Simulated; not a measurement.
# S3Se5Te4Ga, a composed functional: a self-consistent calculation at fixed positions

Program: an electronic-structure code (development build), plane waves with its own PAW datasets. The cell is a crystal's, with a point defect. It was generated, and needn't be a real material.

## Input

Lengths are in Å, energies in eV and positions fractional. Keys for the starting density, mixing and convergence are left out.

```yaml
crystal:
  lattice:
    - [0.010994, 5.410417, 5.395494]
    - [5.345089, 0.015279, 5.391208]
    - [5.340617, 5.401659, 0.019752]
  atoms:
    - { symbol: S, position: [0.59604, 0.633942, 0.591973] }
    - { symbol: Se, position: [0.227225, 0.621312, 0.545095] }
    - { symbol: S, position: [0.58607, 0.642033, 0.196439] }
    - { symbol: S, position: [0.654067, 0.179862, 0.625879] }
    - { symbol: Te, position: [0.869171, 0.883314, 0.823117] }
    - { symbol: Te, position: [0.401563, 0.86644, 0.859346] }
    - { symbol: Te, position: [0.866655, 0.854903, 0.40332] }
    - { symbol: Te, position: [0.889332, 0.422774, 0.84796] }
    - { symbol: Se, position: [0.344586, 0.362679, 0.349645] }
    - { symbol: Se, position: [0.90841, 0.34776, 0.368443] }
    - { symbol: Se, position: [0.348427, 0.3715, 0.959331] }
    - { symbol: Se, position: [0.38559, 0.859843, 0.375336] }
    - { symbol: Ga, position: [0.029155, 0.934317, 0.004886] }
kpoints:
  mp_grid: { grid: [3, 3, 3], shift: [0.0, 0.5, 0.0] }
magnetization:
  spin_polarized: false
scf:
  occupations: { method: fermi_dirac }
  lower_state_search: "off"
hamiltonian:
  pseudopotentials: { kind: paw }
  xc: { exchange: slater, correlation: lyp }
basis:
  ecutwfc: 420
```

## Result

- Free energy: -60007.5459 eV per cell, -4615.9651 eV per atom (its zero depends on the PAW datasets)
- Energy extrapolated to zero smearing: -60007.4127 eV per cell
- Valence electrons: 175
- k-points at the start of the run: 14
- Spin: not polarised

Electrons near each atom are the smooth valence density's integral over a sphere (radii in Å: S 1.32, Se 1.40, Te 1.40, Ga 1.40). The spheres may overlap, only waves up to 11 Å⁻¹ are summed, and the values aren't ionic charges.

| Atom | Electrons |
|---|---|
| S 1 | 5.21 |
| Se 2 | 15.21 |
| S 3 | 5.33 |
| S 4 | 5.29 |
| Te 5 | 14.21 |
| Te 6 | 14.12 |
| Te 7 | 14.11 |
| Te 8 | 13.97 |
| Se 9 | 14.70 |
| Se 10 | 14.78 |
| Se 11 | 14.65 |
| Se 12 | 15.43 |
| Ga 13 | 12.33 |

Long-wave Fourier components of the smooth valence density, as its integral over the cell times exp(-iG·r), in electrons:

| h k l | d, Å | Re | Im |
|---|---|---|---|
| 1 1 1 | 6.222 | -5.41 | -2.74 |
| 1 0 0 | 6.205 | 5.41 | -11.1 |
| 0 1 0 | 6.198 | -6.80 | 19.3 |
| 0 0 1 | 6.191 | -10.8 | 2.87 |
| 1 0 1 | 5.398 | -4.61 | 6.53 |
| 1 1 0 | 5.383 | 7.42 | 9.03 |
| 0 1 1 | 5.337 | 2.41 | -3.49 |
| 2 1 1 | 3.820 | 6.96 | -7.46 |
| 0 1 -1 | 3.804 | 19.5 | -12.2 |
| 1 1 2 | 3.798 | 27.3 | 4.29 |
| 1 2 1 | 3.796 | 20.7 | 0.26 |
| 1 -1 0 | 3.793 | 3.27 | 13.3 |
| 1 0 -1 | 3.785 | 12.0 | -4.21 |
| 2 1 2 | 3.257 | 22.2 | -15.4 |

This state isn't known to be the ground state.
